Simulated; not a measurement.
# S4Cs2Fe2, PBE: a self-consistent calculation at fixed positions

Program: an electronic-structure code (development build), plane waves with its own PAW datasets. The cell is strained, with displaced atoms. It was generated, and needn't be a real material.

## Input

Lengths are in Å, energies in eV and positions fractional. Keys for the starting density, mixing and convergence are left out.

```yaml
crystal:
  lattice:
    - [-0.07129, 0.124911, 5.248479]
    - [7.139307, -0.013136, -0.093782]
    - [3.594318, 5.969027, -2.533775]
  atoms:
    - { symbol: S, position: [0.990858, 0.233589, 0.989896] }
    - { symbol: S, position: [0.98427, 0.745291, 0.987238] }
    - { symbol: Cs, position: [0.326737, 0.664318, 0.658145] }
    - { symbol: Cs, position: [0.654434, 0.342042, 0.335816] }
    - { symbol: Fe, position: [0.227132, 0.992202, 0.998721] }
    - { symbol: Fe, position: [0.780158, 0.002538, 0.009021] }
    - { symbol: S, position: [0.657632, 0.841066, 0.298413] }
    - { symbol: S, position: [0.3439, 0.141243, 0.71721] }
kpoints:
  mp_grid: { grid: [4, 3, 3], shift: [0.5, 0.5, 0.0] }
magnetization:
  spin_polarized: false
scf:
  occupations: { method: fermi_dirac }
  lower_state_search: "off"
hamiltonian:
  pseudopotentials: { kind: paw }
  xc: pbe
basis:
  ecutwfc: 420
```

## Result

- Free energy: -23916.2019 eV per cell, -2989.5252 eV per atom (its zero depends on the PAW datasets)
- Energy extrapolated to zero smearing: -23916.0742 eV per cell
- Valence electrons: 74
- k-points at the start of the run: 18
- Spin: not polarised

Electrons near each atom are the smooth valence density's integral over a sphere (radii in Å: S 1.32, Cs 1.40, Fe 1.40). The spheres may overlap, only waves up to 11 Å⁻¹ are summed, and the values aren't ionic charges.

| Atom | Electrons |
|---|---|
| S 1 | 5.71 |
| S 2 | 5.36 |
| Cs 3 | 6.69 |
| Cs 4 | 6.69 |
| Fe 5 | 16.30 |
| Fe 6 | 16.43 |
| S 7 | 5.34 |
| S 8 | 5.37 |

Long-wave Fourier components of the smooth valence density, as its integral over the cell times exp(-iG·r), in electrons:

| h k l | d, Å | Re | Im |
|---|---|---|---|
| 0 1 0 | 6.150 | 28.4 | 1.06 |
| 0 1 1 | 6.136 | 29.9 | -0.09 |
| 0 0 1 | 6.033 | 29.4 | -0.01 |
| 1 0 0 | 4.892 | 2.69 | 0.28 |
| 1 0 -1 | 4.729 | 1.54 | -0.41 |
| 1 -1 -1 | 4.280 | 5.02 | 0.56 |
| 1 1 0 | 4.173 | 7.22 | 0.06 |
| 0 2 1 | 3.569 | 32.7 | -1.00 |
| 1 -1 0 | 3.558 | 2.50 | -0.56 |
| 0 1 -1 | 3.508 | 26.6 | 0.01 |
| 0 1 2 | 3.500 | 26.4 | -0.37 |
| 1 1 1 | 3.490 | 3.47 | -0.39 |
| 1 -1 -2 | 3.427 | -1.59 | -0.17 |
| 1 1 -1 | 3.376 | 1.76 | 0.15 |

This state isn't known to be the ground state.
